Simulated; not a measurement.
# FeGaF5, PBE: a self-consistent calculation at fixed positions

Program: an electronic-structure code (development build), plane waves with its own PAW datasets. The cell is a known structure type with other elements put in, at an estimated volume. It was generated, and needn't be a real material.

## Input

Lengths are in Å, energies in eV and positions fractional. Keys for the starting density, mixing and convergence are left out.

```yaml
crystal:
  lattice:
    - [0.0, 0.0, 3.597054]
    - [3.755855, -3.136072, 1.798527]
    - [3.755855, 3.136072, -1.798527]
  atoms:
    - { symbol: Fe, position: [0.0, 0.0, 0.0] }
    - { symbol: Ga, position: [0.0, 0.5, 0.5] }
    - { symbol: F, position: [0.0, 0.742, 0.742] }
    - { symbol: F, position: [0.0, 0.258, 0.258] }
    - { symbol: F, position: [0.5, 0.5, 0.5] }
    - { symbol: F, position: [0.709, 0.791, 0.209] }
    - { symbol: F, position: [0.291, 0.209, 0.791] }
kpoints:
  mp_grid: { grid: [6, 4, 4], shift: [0.5, 0.0, 0.0] }
magnetization:
  spin_polarized: false
scf:
  occupations: { method: fermi_dirac }
  lower_state_search: "off"
hamiltonian:
  pseudopotentials: { kind: paw }
  xc: pbe
basis:
  ecutwfc: 420
```

## Result

- Free energy: -12304.6374 eV per cell, -1757.8053 eV per atom (its zero depends on the PAW datasets)
- Energy extrapolated to zero smearing: -12304.5350 eV per cell
- Valence electrons: 64
- k-points at the start of the run: 30
- Spin: not polarised

Electrons near each atom are the smooth valence density's integral over a sphere (radii in Å: Fe 1.40, Ga 1.40, F 0.96). The spheres may overlap, only waves up to 11 Å⁻¹ are summed, and the values aren't ionic charges.

| Atom | Electrons |
|---|---|
| Fe 1 | 15.34 |
| Ga 2 | 14.25 |
| F 3 | 6.77 |
| F 4 | 6.77 |
| F 5 | 6.85 |
| F 6 | 6.74 |
| F 7 | 6.74 |

Long-wave Fourier components of the smooth valence density, as its integral over the cell times exp(-iG·r), in electrons:

| h k l | d, Å | Re | Im |
|---|---|---|---|
| 0 1 0 | 4.814 | -0.93 | 0.00 |
| 0 0 1 | 4.814 | -0.93 | 0.00 |
| 0 1 1 | 3.756 | 28.3 | 0.00 |
| 1 0 -1 | 3.244 | -3.71 | 0.00 |
| 1 1 0 | 3.244 | -3.71 | 0.00 |
| 0 1 -1 | 3.136 | 27.8 | 0.00 |
| 1 0 0 | 3.120 | 23.4 | 0.00 |
| 1 1 -1 | 3.120 | 23.4 | 0.00 |
| 0 2 0 | 2.407 | 4.88 | 0.00 |
| 0 0 2 | 2.407 | 4.88 | 0.00 |
| 1 0 -2 | 2.400 | 1.25 | 0.00 |
| 1 2 0 | 2.400 | 1.25 | 0.00 |
| 1 -1 -1 | 2.400 | 1.25 | 0.00 |
| 1 1 1 | 2.400 | 1.25 | 0.00 |

This state isn't known to be the ground state.
